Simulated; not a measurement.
# Cl4F10, r2SCAN: a self-consistent calculation at fixed positions

Program: an electronic-structure code (development build), plane waves with its own PAW datasets. The cell is a known structure type with other elements put in, at an estimated volume. It was generated, and needn't be a real material.

## Input

Lengths are in Å, energies in eV and positions fractional. Keys for the starting density, mixing and convergence are left out.

```yaml
crystal:
  lattice:
    - [0.0, 4.62212, 2.998824]
    - [0.0, -4.62212, 2.998824]
    - [9.292084, 0.0, -2.998824]
  atoms:
    - { symbol: Cl, position: [0.34417, 0.00537, 0.34954] }
    - { symbol: Cl, position: [0.65583, 0.99463, 0.65046] }
    - { symbol: Cl, position: [0.74463, 0.90583, 0.15046] }
    - { symbol: Cl, position: [0.75537, 0.59417, 0.84954] }
    - { symbol: F, position: [0.51308, 0.34308, 0.38796] }
    - { symbol: F, position: [0.95512, 0.12512, 0.61204] }
    - { symbol: F, position: [0.87512, 0.20512, 0.11204] }
    - { symbol: F, position: [0.09308, 0.76308, 0.88796] }
    - { symbol: F, position: [0.45859, 0.81943, 0.22682] }
    - { symbol: F, position: [0.59261, 0.23177, 0.77318] }
    - { symbol: F, position: [0.98177, 0.84261, 0.27318] }
    - { symbol: F, position: [0.56943, 0.70859, 0.72682] }
    - { symbol: F, position: [0.3566, 0.8566, 0.5] }
    - { symbol: F, position: [0.6066, 0.6066, 0.0] }
kpoints:
  mp_grid: { grid: [4, 4, 2], shift: [0.0, 0.0, 0.0] }
magnetization:
  spin_polarized: false
scf:
  occupations: { method: cold, width: 0.17 }
  lower_state_search: "off"
hamiltonian:
  pseudopotentials: { kind: paw }
  xc: r2scan
basis:
  ecutwfc: 500
```

## Result

- Free energy: -12389.2373 eV per cell, -884.9455 eV per atom (its zero depends on the PAW datasets)
- Energy extrapolated to zero smearing: -12389.2473 eV per cell
- Valence electrons: 98
- k-points at the start of the run: 14
- Spin: not polarised

Electrons near each atom are the smooth valence density's integral over a sphere (radii in Å: Cl 1.28, F 0.96). The spheres may overlap, only waves up to 11 Å⁻¹ are summed, and the values aren't ionic charges.

| Atom | Electrons |
|---|---|
| Cl 1 | 7.09 |
| Cl 2 | 7.09 |
| Cl 3 | 7.09 |
| Cl 4 | 7.09 |
| F 5 | 6.73 |
| F 6 | 6.73 |
| F 7 | 6.73 |
| F 8 | 6.73 |
| F 9 | 6.78 |
| F 10 | 6.78 |
| F 11 | 6.78 |
| F 12 | 6.78 |
| F 13 | 6.77 |
| F 14 | 6.77 |

Long-wave Fourier components of the smooth valence density, as its integral over the cell times exp(-iG·r), in electrons:

| h k l | d, Å | Re | Im |
|---|---|---|---|
| 0 1 0 | 4.857 | 17.5 | 15.8 |
| 0 1 -1 | 4.857 | -15.8 | 17.5 |
| 1 0 0 | 4.857 | -15.8 | 17.5 |
| 1 0 -1 | 4.857 | 17.5 | 15.8 |
| 0 0 2 | 4.646 | -13.5 | 0.00 |
| 1 -1 1 | 4.138 | 6.54 | 0.00 |
| 1 -1 -1 | 4.138 | 6.54 | 0.00 |
| 0 1 1 | 3.905 | -10.2 | -0.86 |
| 0 1 -2 | 3.905 | -0.86 | 10.2 |
| 1 0 1 | 3.905 | -0.86 | 10.2 |
| 1 0 -2 | 3.905 | -10.2 | -0.86 |
| 1 -1 2 | 3.277 | 36.1 | 0.00 |
| 1 -1 -2 | 3.277 | -36.1 | 0.00 |
| 0 1 2 | 2.990 | -13.2 | -15.6 |

This state isn't known to be the ground state.
